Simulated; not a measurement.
# Cu5Dy, r2SCAN: a self-consistent calculation at fixed positions

Program: an electronic-structure code (development build), plane waves with its own PAW datasets. The cell is strained, with displaced atoms. It was generated, and needn't be a real material.

## Input

Lengths are in Å, energies in eV and positions fractional. Keys for the starting density, mixing and convergence are left out.

```yaml
crystal:
  lattice:
    - [0.015608, 3.534679, 3.624567]
    - [3.60482, 0.004926, 3.635249]
    - [3.584208, 3.52475, 0.025538]
  atoms:
    - { symbol: Cu, position: [0.629893, 0.607383, 0.642296] }
    - { symbol: Cu, position: [0.133834, 0.588371, 0.632299] }
    - { symbol: Cu, position: [0.643264, 0.614829, 0.121612] }
    - { symbol: Cu, position: [0.623808, 0.129188, 0.61042] }
    - { symbol: Dy, position: [0.042798, 0.971709, 0.022451] }
    - { symbol: Cu, position: [0.234279, 0.243474, 0.270127] }
kpoints:
  mp_grid: { grid: [5, 4, 5], shift: [0.5, 0.5, 0.5] }
magnetization:
  spin_polarized: false
scf:
  occupations: { method: fermi_dirac }
  lower_state_search: standard
hamiltonian:
  pseudopotentials: { kind: paw }
  xc: r2scan
basis:
  ecutwfc: 500
```

## Result

- Free energy: -43770.1512 eV per cell, -7295.0252 eV per atom (its zero depends on the PAW datasets)
- Energy extrapolated to zero smearing: -43769.9727 eV per cell
- Valence electrons: 115
- k-points at the start of the run: 50
- Spin: not polarised

Electrons near each atom are the smooth valence density's integral over a sphere (radii in Å: Cu 1.40, Dy 1.40). The spheres may overlap, only waves up to 11 Å⁻¹ are summed, and the values aren't ionic charges.

| Atom | Electrons |
|---|---|
| Cu 1 | 18.66 |
| Cu 2 | 18.69 |
| Cu 3 | 18.69 |
| Cu 4 | 18.66 |
| Dy 5 | 17.88 |
| Cu 6 | 18.27 |

Long-wave Fourier components of the smooth valence density, as its integral over the cell times exp(-iG·r), in electrons:

| h k l | d, Å | Re | Im |
|---|---|---|---|
| 1 1 1 | 4.147 | -6.12 | -12.5 |
| 0 1 0 | 4.139 | -12.1 | 4.11 |
| 1 0 0 | 4.124 | -5.89 | 3.69 |
| 0 0 1 | 4.108 | -9.09 | 5.61 |
| 1 1 0 | 3.617 | -3.45 | -3.67 |
| 0 1 1 | 3.587 | -0.98 | 2.03 |
| 1 0 1 | 3.527 | -0.37 | -5.09 |
| 1 2 1 | 2.560 | 23.7 | 3.60 |
| 1 0 -1 | 2.534 | 24.0 | 3.45 |
| 2 1 1 | 2.530 | 22.8 | -4.80 |
| 0 1 -1 | 2.520 | 22.9 | 13.2 |
| 1 -1 0 | 2.517 | 23.4 | -4.89 |
| 1 1 2 | 2.513 | 23.3 | -0.28 |
| 2 2 1 | 2.183 | 31.8 | -27.6 |

This state isn't known to be the ground state.
